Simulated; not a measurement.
# Co2Sb2S2H2Si2Ga2Ca2, a composed functional +U: a self-consistent calculation at fixed positions

Program: an electronic-structure code (development build), plane waves with its own PAW datasets. The cell is a stack of two films. It was generated, and needn't be a real material.

## Input

Lengths are in Å, energies in eV and positions fractional. Keys for the starting density, mixing and convergence are left out.

```yaml
crystal:
  lattice:
    - [3.808752, -0.078292, 0.014572]
    - [-0.097986, 4.87367, 0.029693]
    - [0.051589, 0.083996, 13.58783]
  atoms:
    - { symbol: Co, position: [0.686432, 0.981003, 0.186664], spin: 3.0 }
    - { symbol: Co, position: [0.1947, 0.452278, 0.397689], spin: -3.0 }
    - { symbol: Sb, position: [0.663446, 0.820688, 0.314904] }
    - { symbol: Sb, position: [0.234254, 0.723211, 0.120676] }
    - { symbol: S, position: [0.680877, 0.217613, 0.044798] }
    - { symbol: S, position: [0.181414, 0.293416, 0.231204] }
    - { symbol: H, position: [0.261234, 0.217134, 0.540422] }
    - { symbol: H, position: [0.773191, 0.282894, 0.823827] }
    - { symbol: Si, position: [0.836741, 0.774642, 0.461053] }
    - { symbol: Si, position: [0.295556, 0.743321, 0.738768] }
    - { symbol: Ga, position: [0.326441, 0.847749, 0.541259] }
    - { symbol: Ga, position: [0.830492, 0.878236, 0.83333] }
    - { symbol: Ca, position: [0.819801, 0.351929, 0.635951] }
    - { symbol: Ca, position: [0.309259, 0.340136, 0.927913] }
kpoints:
  mp_grid: { grid: [5, 4, 2], shift: [0.5, 0.5, 0.0] }
magnetization:
  spin_polarized: true
scf:
  occupations: { method: fermi_dirac, width: 0.0143 }
hamiltonian:
  pseudopotentials: { kind: paw }
  xc:
    exchange: { pbe: { weight: 1.0, kappa: 0.942, mu: 0.2211 } }
    correlation: lyp
  hubbard:
    projectors: all-electron-ortho-atomic
    sites: [{ species: Co, l: d, u: 1.87, j: 0.62 }]
basis:
  ecutwfc: 420
```

## Result

- Free energy: -37545.7388 eV per cell, -2681.8385 eV per atom (its zero depends on the PAW datasets)
- Energy extrapolated to zero smearing: -37545.7375 eV per cell
- Valence electrons: 132
- k-points at the start of the run: 20
- Spin: collinear
- Total spin moment of the cell: about -1.8 μB

Electrons near each atom are the smooth valence density's integral over a sphere (radii in Å: Co 1.39, Sb 1.40, S 1.32, H 0.66, Si 1.40, Ga 1.40, Ca 1.40). The spheres may overlap, only waves up to 11 Å⁻¹ are summed, and the values aren't ionic charges. The spin moments are the program's own, from other spheres that don't overlap.

| Atom | Electrons | Spin moment, μB |
|---|---|---|
| Co 1 | 18.05 | -0.05 |
| Co 2 | 16.44 | -1.56 |
| Sb 3 | 14.14 | 0.01 |
| Sb 4 | 13.21 | 0.00 |
| S 5 | 5.54 | -0.01 |
| S 6 | 5.37 | -0.01 |
| H 7 | 0.67 | -0.01 |
| H 8 | 0.65 | 0.00 |
| Si 9 | 4.21 | -0.01 |
| Si 10 | 3.36 | -0.01 |
| Ga 11 | 12.45 | -0.01 |
| Ga 12 | 12.11 | -0.01 |
| Ca 13 | 8.43 | 0.00 |
| Ca 14 | 8.75 | 0.00 |

Long-wave Fourier components of the smooth valence density, as its integral over the cell times exp(-iG·r), in electrons:

| h k l | d, Å | Re | Im |
|---|---|---|---|
| 0 0 1 | 13.587 | -3.87 | -26.4 |
| 0 0 2 | 6.793 | -7.25 | 0.36 |
| 0 1 0 | 4.870 | 9.42 | 18.7 |
| 0 1 1 | 4.603 | 19.8 | -9.41 |
| 0 1 -1 | 4.567 | 2.04 | -0.40 |
| 0 0 3 | 4.529 | -17.4 | 2.87 |
| 0 1 2 | 3.982 | -12.3 | -21.2 |
| 0 1 -2 | 3.935 | -17.6 | 5.84 |
| 1 0 0 | 3.806 | -4.07 | -2.04 |
| 1 0 1 | 3.673 | -4.70 | 19.3 |
| 1 0 -1 | 3.658 | 0.53 | 1.84 |
| 0 0 4 | 3.397 | -22.1 | -0.40 |
| 0 1 3 | 3.337 | -20.3 | -1.89 |
| 1 0 2 | 3.332 | 1.67 | -21.2 |

This state isn't known to be the ground state.
